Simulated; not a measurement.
# SrAg2Sn2, a composed functional: a self-consistent calculation at fixed positions

Program: an electronic-structure code (development build), plane waves with its own PAW datasets. The cell is a known structure type with other elements put in, then strained and with its atoms displaced. It was generated, and needn't be a real material.

## Input

Lengths are in Å, energies in eV and positions fractional. Keys for the starting density, mixing and convergence are left out.

```yaml
crystal:
  lattice:
    - [-0.063387, 4.681906, -0.168117]
    - [4.893155, -0.063387, 0.055745]
    - [2.349114, 2.50761, -5.723426]
  atoms:
    - { symbol: Sr, position: [0.008229, 0.009453, 0.000236] }
    - { symbol: Ag, position: [0.739253, 0.242247, 0.504941] }
    - { symbol: Ag, position: [0.261844, 0.75129, 0.499066] }
    - { symbol: Sn, position: [0.388097, 0.380053, 0.24202] }
    - { symbol: Sn, position: [0.622358, 0.623443, 0.753243] }
kpoints:
  mp_grid: { grid: [4, 4, 3], shift: [0.5, 0.0, 0.5] }
magnetization:
  spin_polarized: false
scf:
  occupations: { method: gaussian, width: 0.2172 }
  lower_state_search: "off"
hamiltonian:
  pseudopotentials: { kind: paw }
  xc: { exchange: r2scan, correlation: pbe }
basis:
  ecutwfc: 500
```

## Result

- Free energy: -30840.1259 eV per cell, -6168.0252 eV per atom (its zero depends on the PAW datasets)
- Energy extrapolated to zero smearing: -30840.1089 eV per cell
- Valence electrons: 76
- k-points at the start of the run: 24
- Spin: not polarised

Electrons near each atom are the smooth valence density's integral over a sphere (radii in Å: Sr 1.40, Ag 1.40, Sn 1.40). The spheres may overlap, only waves up to 11 Å⁻¹ are summed, and the values aren't ionic charges.

| Atom | Electrons |
|---|---|
| Sr 1 | 7.97 |
| Ag 2 | 18.10 |
| Ag 3 | 18.10 |
| Sn 4 | 12.32 |
| Sn 5 | 12.33 |

Long-wave Fourier components of the smooth valence density, as its integral over the cell times exp(-iG·r), in electrons:

| h k l | d, Å | Re | Im |
|---|---|---|---|
| 0 0 1 | 5.655 | -25.1 | 0.42 |
| 0 1 0 | 4.525 | -7.98 | -0.21 |
| 0 1 1 | 4.454 | -9.06 | -0.47 |
| 1 0 1 | 4.430 | -6.64 | -0.11 |
| 1 0 0 | 4.215 | -11.2 | 0.18 |
| 1 -1 0 | 3.422 | -4.19 | 0.30 |
| 1 1 1 | 3.337 | -4.29 | -1.21 |
| 1 0 2 | 3.041 | 15.2 | -0.27 |
| 1 -1 1 | 3.018 | 30.1 | -0.90 |
| 0 1 -1 | 3.018 | 14.3 | -0.59 |
| 0 1 2 | 2.955 | 15.0 | -0.08 |
| 1 1 2 | 2.919 | 29.1 | -0.71 |
| 1 -1 -1 | 2.845 | 29.5 | -0.27 |
| 1 0 -1 | 2.838 | 16.4 | -0.67 |

This state isn't known to be the ground state.
